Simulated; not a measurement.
# Sr2N4H8, r2SCAN: a self-consistent calculation at fixed positions

Program: an electronic-structure code (development build), plane waves with its own PAW datasets. The cell is strained, with displaced atoms. It was generated, and needn't be a real material.

## Input

Lengths are in Å, energies in eV and positions fractional. Keys for the starting density, mixing and convergence are left out.

```yaml
crystal:
  lattice:
    - [0.079375, 5.72489, -0.148394]
    - [5.331603, 0.079375, 0.002243]
    - [2.703244, 3.050635, -5.659731]
  atoms:
    - { symbol: Sr, position: [0.999283, 0.998356, 0.003617] }
    - { symbol: Sr, position: [0.75282, 0.255541, 0.500907] }
    - { symbol: "N", position: [0.239118, 0.234861, 0.525494] }
    - { symbol: "N", position: [0.993891, 0.497702, 0.017708] }
    - { symbol: "N", position: [0.514646, 0.00949, 0.97817] }
    - { symbol: "N", position: [0.760223, 0.762979, 0.473328] }
    - { symbol: H, position: [0.856791, 0.685843, 0.605118] }
    - { symbol: H, position: [0.443718, 0.791342, 0.103571] }
    - { symbol: H, position: [0.543123, 0.702616, 0.598452] }
    - { symbol: H, position: [0.453814, 0.111173, 0.092786] }
    - { symbol: H, position: [0.885207, 0.55083, 0.904438] }
    - { symbol: H, position: [0.295633, 0.136367, 0.407498] }
    - { symbol: H, position: [0.214526, 0.550107, 0.898959] }
    - { symbol: H, position: [0.309385, 0.461174, 0.401333] }
kpoints:
  mp_grid: { grid: [4, 4, 3], shift: [0.0, 0.0, 0.0] }
magnetization:
  spin_polarized: false
scf:
  occupations: { method: tetrahedron }
  lower_state_search: "off"
hamiltonian:
  pseudopotentials: { kind: paw }
  xc: r2scan
basis:
  ecutwfc: 500
```

## Result

- Free energy: -8784.5267 eV per cell, -627.4662 eV per atom (its zero depends on the PAW datasets)
- Valence electrons: 48
- k-points at the start of the run: 26
- Spin: not polarised

Electrons near each atom are the smooth valence density's integral over a sphere (radii in Å: Sr 1.40, N 1.02, H 0.66). The spheres may overlap, only waves up to 11 Å⁻¹ are summed, and the values aren't ionic charges.

| Atom | Electrons |
|---|---|
| Sr 1 | 8.03 |
| Sr 2 | 8.02 |
| N 3 | 5.08 |
| N 4 | 5.03 |
| N 5 | 5.12 |
| N 6 | 5.00 |
| H 7 | 0.70 |
| H 8 | 0.86 |
| H 9 | 0.84 |
| H 10 | 0.90 |
| H 11 | 0.75 |
| H 12 | 0.89 |
| H 13 | 0.82 |
| H 14 | 0.81 |

Long-wave Fourier components of the smooth valence density, as the integral over the cell of the density times exp(-iG·r), in electrons:

| h k l | d, Å | Re | Im |
|---|---|---|---|
| 0 0 1 | 5.581 | 0.06 | 0.03 |
| 1 0 1 | 5.200 | 6.69 | -6.60 |
| 1 0 0 | 4.983 | 6.51 | 6.46 |
| 0 1 0 | 4.813 | 6.26 | -5.98 |
| 0 1 1 | 4.806 | 6.78 | 6.45 |
| 1 1 1 | 3.956 | 0.02 | 0.70 |
| 1 -1 0 | 3.844 | -0.02 | -0.20 |
| 1 1 2 | 3.282 | -7.01 | -0.35 |
| 1 -1 1 | 3.221 | -6.81 | -0.13 |
| 1 0 2 | 3.196 | 4.26 | 4.41 |
| 1 1 0 | 3.175 | -6.79 | 0.02 |
| 1 -1 -1 | 3.113 | -6.75 | 0.35 |
| 0 1 -1 | 3.054 | 4.19 | 4.85 |
| 0 1 2 | 3.048 | 3.96 | -4.59 |

This state isn't known to be the ground state.
